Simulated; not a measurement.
# Ag2Cd4Ga2S8, r2SCAN: a self-consistent calculation at fixed positions

Program: an electronic-structure code (development build), plane waves with its own PAW datasets. The cell is strained, with displaced atoms. It was generated, and needn't be a real material.

## Input

Lengths are in Å, energies in eV and positions fractional. Keys for the starting density, mixing and convergence are left out.

```yaml
crystal:
  lattice:
    - [8.245751, -0.000675, -0.008205]
    - [-0.000576, 7.015415, -0.007064]
    - [-0.006655, -0.00672, 6.655969]
  atoms:
    - { symbol: Ag, position: [0.002586, 0.318439, 0.496281] }
    - { symbol: Ag, position: [0.484228, 0.660471, 0.006004] }
    - { symbol: Cd, position: [0.240749, 0.812274, 0.513551] }
    - { symbol: Cd, position: [0.246555, 0.161627, 0.021557] }
    - { symbol: Cd, position: [0.741007, 0.816824, 0.498125] }
    - { symbol: Cd, position: [0.751375, 0.182918, 0.000774] }
    - { symbol: Ga, position: [0.498784, 0.321744, 0.506545] }
    - { symbol: Ga, position: [0.999882, 0.684847, 0.013991] }
    - { symbol: S, position: [0.247014, 0.172691, 0.413024] }
    - { symbol: S, position: [0.253935, 0.814298, 0.885852] }
    - { symbol: S, position: [0.735826, 0.188566, 0.395507] }
    - { symbol: S, position: [0.763164, 0.813157, 0.890869] }
    - { symbol: S, position: [0.002792, 0.671961, 0.352983] }
    - { symbol: S, position: [0.49783, 0.307327, 0.860071] }
    - { symbol: S, position: [0.500563, 0.613405, 0.394977] }
    - { symbol: S, position: [0.998128, 0.338857, 0.906957] }
kpoints:
  mp_grid: { grid: [3, 3, 3], shift: [0.0, 0.5, 0.0] }
magnetization:
  spin_polarized: false
scf:
  occupations: { method: fermi_dirac }
  lower_state_search: "off"
hamiltonian:
  pseudopotentials: { kind: paw }
  xc: r2scan
basis:
  ecutwfc: 500
```

## Result

- Free energy: -63118.2196 eV per cell, -3944.8887 eV per atom (its zero depends on the PAW datasets)
- Energy extrapolated to zero smearing: -63118.2196 eV per cell
- Valence electrons: 192
- k-points at the start of the run: 14
- Spin: not polarised

Electrons near each atom are the smooth valence density's integral over a sphere (radii in Å: Ag 1.40, Cd 1.40, Ga 1.40, S 1.32). The spheres may overlap, only waves up to 11 Å⁻¹ are summed, and the values aren't ionic charges.

| Atom | Electrons |
|---|---|
| Ag 1 | 18.12 |
| Ag 2 | 18.09 |
| Cd 3 | 18.73 |
| Cd 4 | 18.70 |
| Cd 5 | 18.63 |
| Cd 6 | 18.76 |
| Ga 7 | 12.26 |
| Ga 8 | 12.05 |
| S 9 | 5.42 |
| S 10 | 5.45 |
| S 11 | 5.38 |
| S 12 | 5.33 |
| S 13 | 5.43 |
| S 14 | 5.40 |
| S 15 | 5.44 |
| S 16 | 5.38 |

Long-wave Fourier components of the smooth valence density, as the integral over the cell of the density times exp(-iG·r), in electrons:

| h k l | d, Å | Re | Im |
|---|---|---|---|
| 1 0 0 | 8.246 | 0.61 | -2.25 |
| 0 1 0 | 7.015 | 2.50 | -0.74 |
| 0 0 1 | 6.656 | -0.30 | -2.41 |
| 1 -1 0 | 5.344 | 0.49 | 5.89 |
| 1 1 0 | 5.343 | 5.61 | -7.93 |
| 1 0 -1 | 5.184 | -7.55 | 1.94 |
| 1 0 1 | 5.174 | -7.85 | -3.37 |
| 0 1 -1 | 4.833 | 2.76 | -11.2 |
| 0 1 1 | 4.824 | 0.15 | -8.67 |
| 1 1 -1 | 4.172 | 7.22 | -3.88 |
| 1 -1 1 | 4.167 | 1.23 | -3.95 |
| 1 -1 -1 | 4.166 | 1.64 | 1.25 |
| 1 1 1 | 4.161 | 5.82 | 1.86 |
| 2 0 0 | 4.123 | -12.5 | -1.34 |

This state isn't known to be the ground state.
